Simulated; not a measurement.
# S, a composed functional: a self-consistent calculation at fixed positions

Program: an electronic-structure code (development build), plane waves with its own PAW datasets. The system is an isolated atom, molecule or cluster in a periodic box.

## Input

Lengths are in Å, energies in eV and positions fractional. Keys for the starting density, mixing and convergence are left out.

```yaml
crystal:
  lattice:
    - [7.679733, 0.0, 0.0]
    - [0.0, 7.578918, 0.0]
    - [0.0, 0.0, 7.758759]
  atoms:
    - { symbol: S, position: [0.5, 0.5, 0.5], spin: 3.0 }
kpoints:
  mp_grid: { grid: [1, 1, 1], shift: [0.0, 0.0, 0.0] }
magnetization:
  spin_polarized: true
scf:
  occupations: { method: cold, width: 0.0189 }
hamiltonian:
  pseudopotentials: { kind: paw }
  xc: { exchange: pbe, correlation: pbe }
basis:
  ecutwfc: 420
total_charge: 1
```

## Result

- Free energy: -891.5980 eV per cell, -891.5980 eV per atom (its zero depends on the PAW datasets)
- Energy extrapolated to zero smearing: -891.5980 eV per cell
- Valence electrons: 5
- k-points at the start of the run: 1
- Spin: collinear
- Total spin moment of the cell: about 3.0 μB

Electrons near each atom are the smooth valence density's integral over a sphere (radii in Å: S 1.32). The spheres may overlap, only waves up to 11 Å⁻¹ are summed, and the values aren't ionic charges. The spin moments are the program's own, from other spheres that don't overlap.

| Atom | Electrons | Spin moment, μB |
|---|---|---|
| S 1 | 4.24 | 3.00 |

Long-wave Fourier components of the smooth valence density, as its integral over the cell times exp(-iG·r), in electrons:

| h k l | d, Å | Re | Im |
|---|---|---|---|
| 0 0 1 | 7.759 | -4.46 | 0.00 |
| 1 0 0 | 7.680 | -4.45 | 0.00 |
| 0 1 0 | 7.579 | -4.44 | 0.00 |
| 1 0 1 | 5.458 | 3.98 | 0.00 |
| 1 0 -1 | 5.458 | 3.98 | 0.00 |
| 0 1 1 | 5.422 | 3.96 | 0.00 |
| 0 1 -1 | 5.422 | 3.96 | 0.00 |
| 1 1 0 | 5.394 | 3.95 | 0.00 |
| 1 -1 0 | 5.394 | 3.95 | 0.00 |
| 1 1 1 | 4.429 | -3.53 | 0.00 |
| 1 1 -1 | 4.429 | -3.53 | 0.00 |
| 1 -1 1 | 4.429 | -3.53 | 0.00 |
| 1 -1 -1 | 4.429 | -3.53 | 0.00 |
| 0 0 2 | 3.879 | 3.18 | 0.00 |

This state isn't known to be the ground state.
